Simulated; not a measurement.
# K4Re4, PBE: a self-consistent calculation at fixed positions

Program: an electronic-structure code (development build), plane waves with its own PAW datasets. The cell is a crystal's, with a point defect. It was generated, and needn't be a real material.

## Input

Lengths are in Å, energies in eV and positions fractional. Keys for the starting density, mixing and convergence are left out.

```yaml
crystal:
  lattice:
    - [1.67817, 2.935574, -5.261582]
    - [-3.486794, 5.976116, 0.017203]
    - [1.906672, 3.09715, 5.43187]
  atoms:
    - { symbol: K, position: [0.032834, 0.984501, 0.024413] }
    - { symbol: K, position: [0.022216, 0.501795, 0.999603] }
    - { symbol: K, position: [0.515862, 0.011093, 0.52175] }
    - { symbol: Re, position: [0.525732, 0.509119, 0.507402] }
    - { symbol: Re, position: [0.388581, 0.217376, 0.871852] }
    - { symbol: K, position: [0.423789, 0.665476, 0.940162] }
    - { symbol: Re, position: [0.921313, 0.144163, 0.437919] }
    - { symbol: Re, position: [0.913109, 0.653076, 0.423824] }
kpoints:
  mp_grid: { grid: [4, 3, 4], shift: [0.5, 0.5, 0.5] }
magnetization:
  spin_polarized: false
scf:
  occupations: { method: fermi_dirac }
  lower_state_search: "off"
hamiltonian:
  pseudopotentials: { kind: paw }
  xc: pbe
basis:
  ecutwfc: 420
```

## Result

- Free energy: -49603.3064 eV per cell, -6200.4133 eV per atom (its zero depends on the PAW datasets)
- Energy extrapolated to zero smearing: -49603.0269 eV per cell
- Valence electrons: 96
- k-points at the start of the run: 24
- Spin: not polarised

Electrons near each atom are the smooth valence density's integral over a sphere (radii in Å: K 1.40, Re 1.40). The spheres may overlap, only waves up to 11 Å⁻¹ are summed, and the values aren't ionic charges.

| Atom | Electrons |
|---|---|
| K 1 | 7.92 |
| K 2 | 7.93 |
| K 3 | 7.95 |
| Re 4 | 13.08 |
| Re 5 | 13.08 |
| K 6 | 7.93 |
| Re 7 | 13.05 |
| Re 8 | 13.02 |

Long-wave Fourier components of the smooth valence density, as its integral over the cell times exp(-iG·r), in electrons:

| h k l | d, Å | Re | Im |
|---|---|---|---|
| 0 1 0 | 6.049 | -5.97 | -4.67 |
| 0 0 1 | 5.441 | -12.3 | 1.66 |
| 1 0 -1 | 5.341 | -10.2 | -4.13 |
| 0 1 1 | 5.301 | 10.0 | -1.89 |
| 1 0 0 | 5.201 | 0.35 | 1.19 |
| 1 1 0 | 5.166 | 1.41 | 2.60 |
| 1 1 -1 | 4.047 | -2.10 | 7.66 |
| 1 -1 -1 | 3.962 | -5.12 | -2.98 |
| 1 1 1 | 3.505 | -7.50 | -1.51 |
| 0 1 -1 | 3.398 | -4.10 | -1.46 |
| 1 -1 0 | 3.312 | 8.72 | -4.24 |
| 0 2 1 | 3.296 | -9.35 | 7.10 |
| 1 2 0 | 3.286 | 5.14 | -1.17 |
| 1 0 -2 | 3.152 | 2.31 | 2.03 |

This state isn't known to be the ground state.
